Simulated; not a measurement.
# S2CrTl, a composed functional: a self-consistent calculation at fixed positions

Program: an electronic-structure code (development build), plane waves with its own PAW datasets. The cell is a known structure type with other elements put in, then strained and with its atoms displaced. It was generated, and needn't be a real material.

## Input

Lengths are in Å, energies in eV and positions fractional. Keys for the starting density, mixing and convergence are left out.

```yaml
crystal:
  lattice:
    - [1.899583, 3.170184, 0.061828]
    - [-1.84754, 3.140137, -0.016625]
    - [-1.723574, 1.083702, 6.73876]
  atoms:
    - { symbol: S, position: [0.227204, 0.504265, 0.761634] }
    - { symbol: Cr, position: [0.886548, 0.27405, 0.583167], spin: 3.0 }
    - { symbol: S, position: [0.101153, 0.738526, 0.388199] }
    - { symbol: Tl, position: [0.988786, 0.022874, 0.00284] }
kpoints:
  mp_grid: { grid: [3, 4, 2], shift: [0, 0, 0] }
magnetization:
  spin_polarized: true
scf:
  occupations: { method: fermi_dirac, width: 0.0387 }
hamiltonian:
  pseudopotentials: { kind: paw }
  xc:
    exchange: pbe
    correlation: pbe
    exx: { coeff: 0.197, omega: 0.251 }
basis:
  ecutwfc: 420
```

## Result

The hybrid ran on the mesh above. Its free energy and density were then corrected to a 6×6×3 mesh, by adding the change that a PBE run showed between the two meshes.

- Free energy: -16628.7908 eV per cell, -4157.1977 eV per atom (its zero depends on the PAW datasets)
- Valence electrons: 39
- k-points at the start of the run: 14
- Spin: collinear
- Total spin moment of the cell: about 3.3 μB

Electrons near each atom are the smooth valence density's integral over a sphere (radii in Å: S 1.32, Cr 1.40, Tl 1.40). The spheres may overlap, only waves up to 11 Å⁻¹ are summed, and the values aren't ionic charges. The spin moments are the program's own, from other spheres that don't overlap.

| Atom | Electrons | Spin moment, μB |
|---|---|---|
| S 1 | 5.58 | -0.09 |
| Cr 2 | 13.36 | 3.11 |
| S 3 | 5.41 | -0.18 |
| Tl 4 | 11.40 | -0.03 |

Long-wave Fourier components of the smooth valence density, as its integral over the cell times exp(-iG·r), in electrons:

| h k l | d, Å | Re | Im |
|---|---|---|---|
| 0 0 1 | 6.766 | -3.38 | 7.90 |
| 0 0 2 | 3.383 | 10.2 | -5.33 |
| 1 0 0 | 3.224 | 17.7 | 2.26 |
| 0 1 1 | 3.145 | 14.9 | 1.50 |
| 1 1 0 | 3.111 | 13.4 | -3.51 |
| 0 1 0 | 3.075 | 2.67 | -7.68 |
| 1 0 -1 | 3.051 | 0.64 | -6.30 |
| 1 1 1 | 3.024 | 4.33 | 6.08 |
| 1 0 1 | 2.787 | -2.35 | -1.31 |
| 0 1 2 | 2.671 | -2.08 | -4.45 |
| 1 1 -1 | 2.663 | -1.53 | 3.55 |
| 0 1 -1 | 2.548 | 1.39 | 7.41 |
| 1 1 2 | 2.507 | 0.26 | -8.48 |
| 1 0 -2 | 2.482 | 2.68 | 8.76 |

This state isn't known to be the ground state.
